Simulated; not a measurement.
# Ni3V3P3, PBE: a self-consistent calculation at fixed positions

Program: an electronic-structure code (development build), plane waves with its own PAW datasets. The cell is a known structure type with other elements put in, then strained and with its atoms displaced. It was generated, and needn't be a real material.

## Input

Lengths are in Å, energies in eV and positions fractional. Keys for the starting density, mixing and convergence are left out.

```yaml
crystal:
  lattice:
    - [2.644799, 4.871708, 0.076363]
    - [-2.755041, 4.935356, 0.025865]
    - [0.031913, 0.0373, 3.631618]
  atoms:
    - { symbol: Ni, position: [0.232684, 0.766484, 0.021861] }
    - { symbol: Ni, position: [0.760169, 0.975296, 0.972469] }
    - { symbol: Ni, position: [0.936225, 0.27857, 0.998124] }
    - { symbol: V, position: [0.582645, 0.407235, 0.513677] }
    - { symbol: V, position: [0.40535, 0.983735, 0.489336] }
    - { symbol: V, position: [0.033692, 0.598108, 0.498672] }
    - { symbol: P, position: [0.337897, 0.330417, 0.968245] }
    - { symbol: P, position: [0.65064, 0.645144, 0.101541] }
    - { symbol: P, position: [0.964782, 0.01082, 0.509506] }
kpoints:
  mp_grid: { grid: [4, 4, 5], shift: [0.5, 0.0, 0.5] }
magnetization:
  spin_polarized: false
scf:
  occupations: { method: fermi_dirac }
  lower_state_search: "off"
hamiltonian:
  pseudopotentials: { kind: paw }
  xc: pbe
basis:
  ecutwfc: 420
```

## Result

- Free energy: -28526.1550 eV per cell, -3169.5728 eV per atom (its zero depends on the PAW datasets)
- Energy extrapolated to zero smearing: -28526.0389 eV per cell
- Valence electrons: 108
- k-points at the start of the run: 40
- Spin: not polarised

Electrons near each atom are the smooth valence density's integral over a sphere (radii in Å: Ni 1.38, V 1.40, P 1.39). The spheres may overlap, only waves up to 11 Å⁻¹ are summed, and the values aren't ionic charges.

| Atom | Electrons |
|---|---|
| Ni 1 | 18.88 |
| Ni 2 | 18.87 |
| Ni 3 | 18.87 |
| V 4 | 13.23 |
| V 5 | 12.70 |
| V 6 | 12.90 |
| P 7 | 5.51 |
| P 8 | 6.48 |
| P 9 | 6.12 |

Long-wave Fourier components of the smooth valence density, as its integral over the cell times exp(-iG·r), in electrons:

| h k l | d, Å | Re | Im |
|---|---|---|---|
| 1 1 0 | 4.902 | 14.1 | 2.34 |
| 0 1 0 | 4.776 | 7.17 | 3.55 |
| 1 0 0 | 4.683 | 9.27 | 3.97 |
| 0 0 1 | 3.631 | 17.4 | -0.07 |
| 1 1 1 | 2.947 | 11.9 | -1.97 |
| 1 0 1 | 2.906 | 13.4 | 7.21 |
| 0 1 -1 | 2.899 | 10.8 | -0.82 |
| 1 1 -1 | 2.889 | 19.5 | -0.71 |
| 0 1 1 | 2.882 | 17.3 | 2.26 |
| 1 0 -1 | 2.834 | 20.8 | 6.33 |
| 1 2 0 | 2.825 | -21.6 | 7.64 |
| 2 1 0 | 2.767 | -8.55 | -5.05 |
| 1 -1 0 | 2.699 | -23.2 | 7.43 |
| 2 2 0 | 2.451 | -3.70 | -6.50 |

This state isn't known to be the ground state.
